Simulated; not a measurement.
# In7Ni2La2, r2SCAN: a self-consistent calculation at fixed positions

Program: an electronic-structure code (development build), plane waves with its own PAW datasets. The cell is a crystal's, with a point defect. It was generated, and needn't be a real material.

## Input

Lengths are in Å, energies in eV and positions fractional. Keys for the starting density, mixing and convergence are left out.

```yaml
crystal:
  lattice:
    - [4.486538, 0.008461, 0.0053]
    - [2.227323, -8.461161, 0.085384]
    - [-0.00854, 0.070722, -7.271233]
  atoms:
    - { symbol: In, position: [0.530358, 0.0024, 0.519646] }
    - { symbol: Ni, position: [0.799817, 0.447461, 0.737751] }
    - { symbol: Ni, position: [0.232579, 0.541145, 0.214037] }
    - { symbol: In, position: [0.321208, 0.395361, 0.979597] }
    - { symbol: In, position: [0.682393, 0.615313, 0.448354] }
    - { symbol: In, position: [0.733589, 0.615072, 0.012647] }
    - { symbol: In, position: [0.317035, 0.363438, 0.519199] }
    - { symbol: La, position: [0.11558, 0.758023, 0.767318] }
    - { symbol: La, position: [0.895463, 0.243858, 0.238749] }
    - { symbol: In, position: [0.954257, 0.165856, 0.750728] }
    - { symbol: In, position: [0.071654, 0.843444, 0.245906] }
kpoints:
  mp_grid: { grid: [4, 2, 3], shift: [0.5, 0.0, 0.5] }
magnetization:
  spin_polarized: false
scf:
  occupations: { method: fermi_dirac }
  lower_state_search: "off"
hamiltonian:
  pseudopotentials: { kind: paw }
  xc: r2scan
basis:
  ecutwfc: 500
```

## Result

- Free energy: -63505.3272 eV per cell, -5773.2116 eV per atom (its zero depends on the PAW datasets)
- Energy extrapolated to zero smearing: -63505.2309 eV per cell
- Valence electrons: 149
- k-points at the start of the run: 12
- Spin: not polarised

Electrons near each atom are the smooth valence density's integral over a sphere (radii in Å: In 1.40, Ni 1.38, La 1.40). The spheres may overlap, only waves up to 11 Å⁻¹ are summed, and the values aren't ionic charges.

| Atom | Electrons |
|---|---|
| In 1 | 11.43 |
| Ni 2 | 17.77 |
| Ni 3 | 18.04 |
| In 4 | 11.89 |
| In 5 | 11.51 |
| In 6 | 11.71 |
| In 7 | 11.55 |
| La 8 | 8.18 |
| La 9 | 8.19 |
| In 10 | 11.51 |
| In 11 | 11.45 |

Long-wave Fourier components of the smooth valence density, as its integral over the cell times exp(-iG·r), in electrons:

| h k l | d, Å | Re | Im |
|---|---|---|---|
| 0 1 0 | 8.464 | -42.9 | -2.25 |
| 0 0 1 | 7.270 | -6.47 | 0.04 |
| 0 1 -1 | 5.569 | -31.7 | 1.78 |
| 0 1 1 | 5.463 | 2.30 | 6.08 |
| 1 0 0 | 4.341 | 11.6 | 0.29 |
| 1 1 0 | 4.333 | 2.31 | 0.87 |
| 0 2 0 | 4.232 | 18.1 | 1.96 |
| 1 1 -1 | 3.734 | -17.3 | 7.71 |
| 1 0 1 | 3.731 | -11.2 | -2.60 |
| 1 0 -1 | 3.723 | 35.2 | -7.62 |
| 1 1 1 | 3.710 | 35.7 | 1.04 |
| 0 2 -1 | 3.689 | 2.56 | -1.53 |
| 0 0 2 | 3.635 | -14.6 | -6.83 |
| 0 2 1 | 3.627 | -11.0 | -3.54 |

This state isn't known to be the ground state.
